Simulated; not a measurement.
# N4Sb2Tl2, PBE: a self-consistent calculation at fixed positions

Program: an electronic-structure code (development build), plane waves with its own PAW datasets. The cell is a known structure type with other elements put in, at an estimated volume. It was generated, and needn't be a real material.

## Input

Lengths are in Å, energies in eV and positions fractional. Keys for the starting density, mixing and convergence are left out.

```yaml
crystal:
  lattice:
    - [3.667638, 0.0, 0.0]
    - [0.0, 3.948414, 0.0]
    - [0.0, 0.0, 10.529105]
  atoms:
    - { symbol: "N", position: [0.0, 0.5, 0.272] }
    - { symbol: "N", position: [0.5, 0.5, 0.772] }
    - { symbol: "N", position: [0.0, 0.5, 0.728] }
    - { symbol: "N", position: [0.5, 0.5, 0.228] }
    - { symbol: Sb, position: [0.0, 0.0, 0.0] }
    - { symbol: Sb, position: [0.5, 0.0, 0.5] }
    - { symbol: Tl, position: [0.5, 0.5, 0.0] }
    - { symbol: Tl, position: [0.0, 0.5, 0.5] }
kpoints:
  mp_grid: { grid: [5, 5, 2], shift: [0.0, 0.5, 0.0] }
magnetization:
  spin_polarized: false
scf:
  occupations: { method: fermi_dirac, width: 0.0486 }
  lower_state_search: "off"
hamiltonian:
  pseudopotentials: { kind: paw }
  xc: pbe
basis:
  ecutwfc: 420
```

## Result

- Free energy: -37374.3244 eV per cell, -4671.7906 eV per atom (its zero depends on the PAW datasets)
- Energy extrapolated to zero smearing: -37374.3043 eV per cell
- Valence electrons: 76
- k-points at the start of the run: 18
- Spin: not polarised

Electrons near each atom are the smooth valence density's integral over a sphere (radii in Å: N 1.02, Sb 1.40, Tl 1.40). The spheres may overlap, only waves up to 11 Å⁻¹ are summed, and the values aren't ionic charges.

| Atom | Electrons |
|---|---|
| N 1 | 4.33 |
| N 2 | 4.33 |
| N 3 | 4.33 |
| N 4 | 4.33 |
| Sb 5 | 13.21 |
| Sb 6 | 13.21 |
| Tl 7 | 11.61 |
| Tl 8 | 11.61 |

Long-wave Fourier components of the smooth valence density, as its integral over the cell times exp(-iG·r), in electrons:

| h k l | d, Å | Re | Im |
|---|---|---|---|
| 0 0 2 | 5.265 | 28.1 | 0.00 |
| 0 1 0 | 3.948 | -11.6 | 0.00 |
| 1 0 1 | 3.463 | 1.80 | 0.00 |
| 1 0 -1 | 3.463 | 1.80 | 0.00 |
| 0 1 2 | 3.159 | 16.7 | 0.00 |
| 0 1 -2 | 3.159 | 16.7 | 0.00 |
| 0 0 4 | 2.632 | 37.5 | 0.00 |
| 1 1 1 | 2.604 | 28.7 | 0.00 |
| 1 1 -1 | 2.604 | 28.7 | 0.00 |
| 1 -1 1 | 2.604 | 28.7 | 0.00 |
| 1 -1 -1 | 2.604 | 28.7 | 0.00 |
| 1 0 3 | 2.536 | 8.53 | 0.00 |
| 1 0 -3 | 2.536 | 8.53 | 0.00 |
| 0 1 4 | 2.190 | -3.02 | 0.00 |

This state isn't known to be the ground state.
